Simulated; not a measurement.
# BrO, PBE: a self-consistent calculation at fixed positions

Program: an electronic-structure code (development build), plane waves with its own PAW datasets. The cell is a known structure type with other elements put in, at an estimated volume. It was generated, and needn't be a real material.

## Input

Lengths are in Å, energies in eV and positions fractional. Keys for the starting density, mixing and convergence are left out.

```yaml
crystal:
  lattice:
    - [0.0, 2.584778, 2.584778]
    - [2.584778, 0.0, 2.584778]
    - [2.584778, 2.584778, 0.0]
  atoms:
    - { symbol: Br, position: [0.5, 0.5, 0.5] }
    - { symbol: O, position: [0.0, 0.0, 0.0] }
kpoints:
  mp_grid: { grid: [6, 6, 6], shift: [0.0, 0.0, 0.0] }
magnetization:
  spin_polarized: false
scf:
  occupations: { method: fermi_dirac }
  lower_state_search: "off"
hamiltonian:
  pseudopotentials: { kind: paw }
  xc: pbe
basis:
  ecutwfc: 420
```

## Result

- Free energy: -3345.9200 eV per cell, -1672.9600 eV per atom (its zero depends on the PAW datasets)
- Energy extrapolated to zero smearing: -3345.8845 eV per cell
- Valence electrons: 13
- k-points at the start of the run: 16
- Spin: not polarised

Electrons near each atom are the smooth valence density's integral over a sphere (radii in Å: Br 1.40, O 0.95). The spheres may overlap, only waves up to 11 Å⁻¹ are summed, and the values aren't ionic charges.

| Atom | Electrons |
|---|---|
| Br 1 | 5.66 |
| O 2 | 5.22 |

Long-wave Fourier components of the smooth valence density, as the integral over the cell of the density times exp(-iG·r), in electrons:

| h k l | d, Å | Re | Im |
|---|---|---|---|
| 0 1 0 | 2.985 | 1.61 | 0.00 |
| 1 0 0 | 2.985 | 1.61 | 0.00 |
| 1 1 1 | 2.985 | 1.61 | 0.00 |
| 0 0 1 | 2.985 | 1.61 | 0.00 |
| 0 1 1 | 2.585 | 5.80 | 0.00 |
| 1 0 1 | 2.585 | 5.80 | 0.00 |
| 1 1 0 | 2.585 | 5.80 | 0.00 |
| 1 -1 0 | 1.828 | 2.92 | 0.00 |
| 1 2 1 | 1.828 | 2.92 | 0.00 |
| 2 1 1 | 1.828 | 2.92 | 0.00 |
| 0 1 -1 | 1.828 | 2.92 | 0.00 |
| 1 0 -1 | 1.828 | 2.92 | 0.00 |
| 1 1 2 | 1.828 | 2.92 | 0.00 |
| 0 2 1 | 1.559 | 1.88 | 0.00 |

This state isn't known to be the ground state.
